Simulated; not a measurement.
# Pd2Mo2Lu, r2SCAN: a self-consistent calculation at fixed positions

Program: an electronic-structure code (development build), plane waves with its own PAW datasets. The cell is a known structure type with other elements put in, at an estimated volume. It was generated, and needn't be a real material.

## Input

Lengths are in Å, energies in eV and positions fractional. Keys for the starting density, mixing and convergence are left out.

```yaml
crystal:
  lattice:
    - [0.0, 4.154566, 0.0]
    - [4.154566, 0.0, 0.0]
    - [2.077283, 2.077283, -5.003971]
  atoms:
    - { symbol: Pd, position: [0.75, 0.25, 0.5] }
    - { symbol: Pd, position: [0.25, 0.75, 0.5] }
    - { symbol: Mo, position: [0.375, 0.375, 0.25] }
    - { symbol: Mo, position: [0.625, 0.625, 0.75] }
    - { symbol: Lu, position: [0.0, 0.0, 0.0] }
kpoints:
  mp_grid: { grid: [5, 5, 4], shift: [0.5, 0.5, 0.0] }
magnetization:
  spin_polarized: false
scf:
  occupations: { method: fermi_dirac, width: 0.1404 }
  lower_state_search: "off"
hamiltonian:
  pseudopotentials: { kind: paw }
  xc: r2scan
basis:
  ecutwfc: 500
```

## Result

- Free energy: -38648.0999 eV per cell, -7729.6200 eV per atom (its zero depends on the PAW datasets)
- Energy extrapolated to zero smearing: -38647.9209 eV per cell
- Valence electrons: 89
- k-points at the start of the run: 33
- Spin: not polarised

Electrons near each atom are the smooth valence density's integral over a sphere (radii in Å: Pd 1.40, Mo 1.40, Lu 1.40). The spheres may overlap, only waves up to 11 Å⁻¹ are summed, and the values aren't ionic charges.

| Atom | Electrons |
|---|---|
| Pd 1 | 17.91 |
| Pd 2 | 17.91 |
| Mo 3 | 13.09 |
| Mo 4 | 13.09 |
| Lu 5 | 22.83 |

Long-wave Fourier components of the smooth valence density, as its integral over the cell times exp(-iG·r), in electrons:

| h k l | d, Å | Re | Im |
|---|---|---|---|
| 0 0 1 | 5.004 | -9.00 | 0.00 |
| 0 1 0 | 3.837 | 5.82 | 0.00 |
| 0 1 1 | 3.837 | 5.82 | 0.00 |
| 1 0 0 | 3.837 | 5.82 | 0.00 |
| 1 0 1 | 3.837 | 5.82 | 0.00 |
| 1 1 1 | 2.938 | 9.12 | 0.00 |
| 1 -1 0 | 2.938 | 9.12 | 0.00 |
| 0 1 2 | 2.601 | 24.8 | 0.00 |
| 0 1 -1 | 2.601 | 24.8 | 0.00 |
| 1 0 2 | 2.601 | 24.8 | 0.00 |
| 1 0 -1 | 2.601 | 24.8 | 0.00 |
| 1 1 0 | 2.533 | 35.3 | 0.00 |
| 1 1 2 | 2.533 | 35.3 | 0.00 |
| 1 -1 1 | 2.533 | 35.3 | 0.00 |

This state isn't known to be the ground state.
